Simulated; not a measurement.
# Pd4As8, r2SCAN: a self-consistent calculation at fixed positions

Program: an electronic-structure code (development build), plane waves with its own PAW datasets. The cell is a known structure type with other elements put in, at an estimated volume. It was generated, and needn't be a real material.

## Input

Lengths are in Å, energies in eV and positions fractional. Keys for the starting density, mixing and convergence are left out.

```yaml
crystal:
  lattice:
    - [5.991226, 0.0, 0.0]
    - [0.0, 5.991226, 0.0]
    - [0.0, 0.0, 5.991226]
  atoms:
    - { symbol: Pd, position: [0.0, 0.0, 0.0] }
    - { symbol: Pd, position: [0.5, 0.0, 0.5] }
    - { symbol: Pd, position: [0.5, 0.5, 0.0] }
    - { symbol: Pd, position: [0.0, 0.5, 0.5] }
    - { symbol: As, position: [0.38, 0.38, 0.38] }
    - { symbol: As, position: [0.12, 0.62, 0.88] }
    - { symbol: As, position: [0.88, 0.12, 0.62] }
    - { symbol: As, position: [0.62, 0.88, 0.12] }
    - { symbol: As, position: [0.62, 0.62, 0.62] }
    - { symbol: As, position: [0.88, 0.38, 0.12] }
    - { symbol: As, position: [0.12, 0.88, 0.38] }
    - { symbol: As, position: [0.38, 0.12, 0.88] }
kpoints:
  mp_grid: { grid: [3, 3, 3], shift: [0.0, 0.0, 0.0] }
magnetization:
  spin_polarized: false
scf:
  occupations: { method: gaussian, width: 0.1857 }
  lower_state_search: "off"
hamiltonian:
  pseudopotentials: { kind: paw }
  xc: r2scan
basis:
  ecutwfc: 500
```

## Result

- Free energy: -66863.5868 eV per cell, -5571.9656 eV per atom (its zero depends on the PAW datasets)
- Energy extrapolated to zero smearing: -66863.5598 eV per cell
- Valence electrons: 192
- k-points at the start of the run: 4
- Spin: not polarised

Electrons near each atom are the smooth valence density's integral over a sphere (radii in Å: Pd 1.40, As 1.40). The spheres may overlap, only waves up to 11 Å⁻¹ are summed, and the values aren't ionic charges.

| Atom | Electrons |
|---|---|
| Pd 1 | 17.61 |
| Pd 2 | 17.61 |
| Pd 3 | 17.61 |
| Pd 4 | 17.61 |
| As 5 | 14.17 |
| As 6 | 14.17 |
| As 7 | 14.17 |
| As 8 | 14.17 |
| As 9 | 14.17 |
| As 10 | 14.17 |
| As 11 | 14.17 |
| As 12 | 14.17 |

Long-wave Fourier components of the smooth valence density, as its integral over the cell times exp(-iG·r), in electrons:

| h k l | d, Å | Re | Im |
|---|---|---|---|
| 1 1 1 | 3.459 | 17.6 | 0.00 |
| 1 1 -1 | 3.459 | 17.6 | 0.00 |
| 1 -1 1 | 3.459 | 17.6 | 0.00 |
| 1 -1 -1 | 3.459 | 17.6 | 0.00 |
| 0 0 2 | 2.996 | 51.6 | 0.00 |
| 0 2 0 | 2.996 | 51.6 | 0.00 |
| 2 0 0 | 2.996 | 51.6 | 0.00 |
| 0 2 1 | 2.679 | 50.6 | 0.00 |
| 0 2 -1 | 2.679 | -50.6 | 0.00 |
| 1 0 2 | 2.679 | 50.6 | 0.00 |
| 1 0 -2 | 2.679 | -50.6 | 0.00 |
| 2 1 0 | 2.679 | 50.6 | 0.00 |
| 2 -1 0 | 2.679 | -50.6 | 0.00 |
| 1 1 2 | 2.446 | -34.3 | 0.00 |

This state isn't known to be the ground state.
